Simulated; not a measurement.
# N2As2W6, r2SCAN: a self-consistent calculation at fixed positions

Program: an electronic-structure code (development build), plane waves with its own PAW datasets. The cell is a known structure type with other elements put in, then strained and with its atoms displaced. It was generated, and needn't be a real material.

## Input

Lengths are in Å, energies in eV and positions fractional. Keys for the starting density, mixing and convergence are left out.

```yaml
crystal:
  lattice:
    - [-0.065527, 5.560526, -0.026336]
    - [5.536891, -0.065527, 0.067064]
    - [2.685221, 2.767315, -4.233006]
  atoms:
    - { symbol: "N", position: [0.045673, 0.034382, 0.961287] }
    - { symbol: "N", position: [0.458366, 0.46948, 0.054306] }
    - { symbol: As, position: [0.756482, 0.2219, 0.569005] }
    - { symbol: As, position: [0.266715, 0.769736, 0.462801] }
    - { symbol: W, position: [0.674941, 0.137737, 0.062038] }
    - { symbol: W, position: [0.221579, 0.324728, 0.967257] }
    - { symbol: W, position: [0.311212, 0.792942, 1.8e-05] }
    - { symbol: W, position: [0.834974, 0.665197, 0.999823] }
    - { symbol: W, position: [0.282146, 0.267526, 0.47991] }
    - { symbol: W, position: [0.754013, 0.758696, 0.507494] }
kpoints:
  mp_grid: { grid: [4, 4, 4], shift: [0.0, 0.0, 0.5] }
magnetization:
  spin_polarized: false
scf:
  occupations: { method: fermi_dirac }
  lower_state_search: "off"
hamiltonian:
  pseudopotentials: { kind: paw }
  xc: r2scan
basis:
  ecutwfc: 500
```

## Result

- Free energy: -72877.0980 eV per cell, -7287.7098 eV per atom (its zero depends on the PAW datasets)
- Energy extrapolated to zero smearing: -72877.0010 eV per cell
- Valence electrons: 124
- k-points at the start of the run: 32
- Spin: not polarised

Electrons near each atom are the smooth valence density's integral over a sphere (radii in Å: N 1.02, As 1.40, W 1.40). The spheres may overlap, only waves up to 11 Å⁻¹ are summed, and the values aren't ionic charges.

| Atom | Electrons |
|---|---|
| N 1 | 5.44 |
| N 2 | 5.63 |
| As 3 | 14.54 |
| As 4 | 14.87 |
| W 5 | 13.16 |
| W 6 | 13.32 |
| W 7 | 13.21 |
| W 8 | 12.74 |
| W 9 | 13.21 |
| W 10 | 12.59 |

Long-wave Fourier components of the smooth valence density, as its integral over the cell times exp(-iG·r), in electrons:

| h k l | d, Å | Re | Im |
|---|---|---|---|
| 0 1 0 | 4.690 | 2.63 | 0.29 |
| 1 0 1 | 4.673 | -2.68 | 1.50 |
| 1 0 0 | 4.634 | -4.25 | -3.66 |
| 0 1 1 | 4.589 | 1.28 | -0.53 |
| 0 0 1 | 4.252 | 4.11 | -0.70 |
| 1 -1 0 | 3.969 | -3.03 | 2.50 |
| 1 1 1 | 3.877 | -1.30 | 1.61 |
| 1 -1 1 | 2.936 | 4.51 | 0.34 |
| 1 1 0 | 2.880 | 5.63 | 6.05 |
| 1 -1 -1 | 2.868 | 6.93 | -2.18 |
| 1 1 2 | 2.850 | 7.24 | -5.83 |
| 2 0 1 | 2.780 | 17.4 | -3.97 |
| 0 2 1 | 2.767 | 21.0 | -6.73 |
| 0 1 -1 | 2.548 | -6.64 | -0.39 |

This state isn't known to be the ground state.
